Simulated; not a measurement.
# TbO2, LDA with spin-orbit coupling: a self-consistent calculation at fixed positions

Program: an electronic-structure code (development build), plane waves with its own PAW datasets. The cell is a known structure type with other elements put in, at an estimated volume. It was generated, and needn't be a real material.

## Input

Lengths are in Å, energies in eV and positions fractional. Keys for the starting density, mixing and convergence are left out.

```yaml
crystal:
  lattice:
    - [0.0, 2.727037, 2.727037]
    - [2.727037, 0.0, 2.727037]
    - [2.727037, 2.727037, 0.0]
  atoms:
    - { symbol: Tb, position: [0.0, 0.0, 0.0], spin: 6, spin_axis: [-0.74629, -0.28126, 0.60327] }
    - { symbol: O, position: [0.25, 0.25, 0.25] }
    - { symbol: O, position: [0.75, 0.75, 0.75] }
kpoints:
  mp_grid: { grid: [6, 6, 6], shift: [0.0, 0.0, 0.0] }
magnetization:
  noncollinear: true
  spin_orbit: true
scf:
  occupations: { method: fermi_dirac }
hamiltonian:
  pseudopotentials: { kind: paw_fr }
  xc: lda
basis:
  ecutwfc: 420
```

## Result

- Free energy: -10859.0840 eV per cell, -3619.6947 eV per atom (its zero depends on the PAW datasets)
- Energy extrapolated to zero smearing: -10859.0545 eV per cell
- Valence electrons: 31
- k-points at the start of the run: 112
- Spin: spinor wavefunctions
- Total spin moment of the cell: about (-6.8, 0.0, 0.0) μB

Electrons near each atom are the smooth valence density's integral over a sphere (radii in Å: Tb 1.40, O 0.95). The spheres may overlap, only waves up to 11 Å⁻¹ are summed, and the values aren't ionic charges. The spin moments are the program's own, under a smooth weight round each atom that overlaps its neighbours', so an atom can show some of a neighbour's spin and they needn't add up to the total.

| Atom | Electrons | Spin moment (x, y, z), μB |
|---|---|---|
| Tb 1 | 16.72 | -5.98, -0.01, 0.03 |
| O 2 | 5.59 | -0.40, 0.00, 0.00 |
| O 3 | 5.59 | -0.40, 0.00, 0.00 |

Long-wave Fourier components of the smooth valence density, as its integral over the cell times exp(-iG·r), in electrons:

| h k l | d, Å | Re | Im |
|---|---|---|---|
| 0 1 0 | 3.149 | 11.9 | 0.00 |
| 1 0 0 | 3.149 | 11.9 | 0.00 |
| 1 1 1 | 3.149 | 11.9 | 0.00 |
| 0 0 1 | 3.149 | 11.9 | 0.00 |
| 0 1 1 | 2.727 | 2.15 | 0.00 |
| 1 0 1 | 2.727 | 2.15 | 0.00 |
| 1 1 0 | 2.727 | 2.15 | 0.00 |
| 0 1 -1 | 1.928 | 12.8 | 0.00 |
| 1 0 -1 | 1.928 | 12.8 | 0.00 |
| 1 1 2 | 1.928 | 12.8 | 0.00 |
| 1 -1 0 | 1.928 | 12.8 | 0.00 |
| 1 2 1 | 1.928 | 12.8 | 0.00 |
| 2 1 1 | 1.928 | 12.8 | 0.00 |
| 0 2 1 | 1.645 | 5.47 | 0.00 |

This state isn't known to be the ground state. An open f shell has many self-consistent states, and a run often ends in a higher one.
